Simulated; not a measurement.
# F8Co2Sr2, r2SCAN: a self-consistent calculation at fixed positions

Program: an electronic-structure code (development build), plane waves with its own PAW datasets. The cell is a known structure type with other elements put in, then strained and with its atoms displaced. It was generated, and needn't be a real material.

## Input

Lengths are in Å, energies in eV and positions fractional. Keys for the starting density, mixing and convergence are left out.

```yaml
crystal:
  lattice:
    - [-0.001014, 5.36089, 0.000778]
    - [5.366579, -0.001014, 0.004146]
    - [2.678347, 2.679106, -5.73574]
  atoms:
    - { symbol: F, position: [0.236776, 0.345259, 0.832188] }
    - { symbol: F, position: [0.087171, 0.196668, 0.320993] }
    - { symbol: F, position: [0.956859, 0.847506, 0.826534] }
    - { symbol: F, position: [0.561454, 0.500372, 0.333507] }
    - { symbol: F, position: [0.527381, 0.8928, 0.658721] }
    - { symbol: F, position: [0.694428, 0.049394, 0.159653] }
    - { symbol: F, position: [0.814655, 0.376803, 0.686219] }
    - { symbol: F, position: [0.142481, 0.7481, 0.183769] }
    - { symbol: Co, position: [0.989682, 0.011852, 0.994597] }
    - { symbol: Co, position: [0.718795, 0.261743, 0.508939] }
    - { symbol: Sr, position: [0.507989, 0.498488, 0.985037] }
    - { symbol: Sr, position: [0.254816, 0.771091, 0.484468] }
kpoints:
  mp_grid: { grid: [4, 4, 3], shift: [0.0, 0.5, 0.0] }
magnetization:
  spin_polarized: false
scf:
  occupations: { method: fermi_dirac }
  lower_state_search: "off"
hamiltonian:
  pseudopotentials: { kind: paw }
  xc: r2scan
basis:
  ecutwfc: 500
```

## Result

- Free energy: -23859.2308 eV per cell, -1988.2692 eV per atom (its zero depends on the PAW datasets)
- Energy extrapolated to zero smearing: -23859.0149 eV per cell
- Valence electrons: 110
- k-points at the start of the run: 24
- Spin: not polarised

Electrons near each atom are the smooth valence density's integral over a sphere (radii in Å: F 0.96, Co 1.39, Sr 1.40). The spheres may overlap, only waves up to 11 Å⁻¹ are summed, and the values aren't ionic charges.

| Atom | Electrons |
|---|---|
| F 1 | 6.78 |
| F 2 | 6.74 |
| F 3 | 6.80 |
| F 4 | 6.78 |
| F 5 | 6.77 |
| F 6 | 6.90 |
| F 7 | 6.79 |
| F 8 | 6.75 |
| Co 9 | 18.16 |
| Co 10 | 17.11 |
| Sr 11 | 8.06 |
| Sr 12 | 8.07 |

Long-wave Fourier components of the smooth valence density, as its integral over the cell times exp(-iG·r), in electrons:

| h k l | d, Å | Re | Im |
|---|---|---|---|
| 0 0 1 | 5.738 | 0.17 | 1.26 |
| 0 1 0 | 4.864 | 9.73 | -11.0 |
| 0 1 1 | 4.858 | 13.5 | 8.61 |
| 1 0 0 | 4.858 | 9.01 | 11.1 |
| 1 0 1 | 4.857 | 13.1 | -9.03 |
| 1 -1 0 | 3.793 | 2.02 | 2.23 |
| 1 1 1 | 3.792 | 1.09 | 3.58 |
| 1 -1 1 | 3.166 | 35.4 | 3.34 |
| 1 1 0 | 3.166 | 37.6 | 2.17 |
| 1 -1 -1 | 3.163 | 34.3 | 5.63 |
| 1 1 2 | 3.162 | 33.6 | 2.78 |
| 0 1 -1 | 3.117 | 11.2 | 11.3 |
| 1 0 -1 | 3.114 | 19.9 | -10.8 |
| 1 0 2 | 3.114 | 13.1 | 15.1 |

This state isn't known to be the ground state.
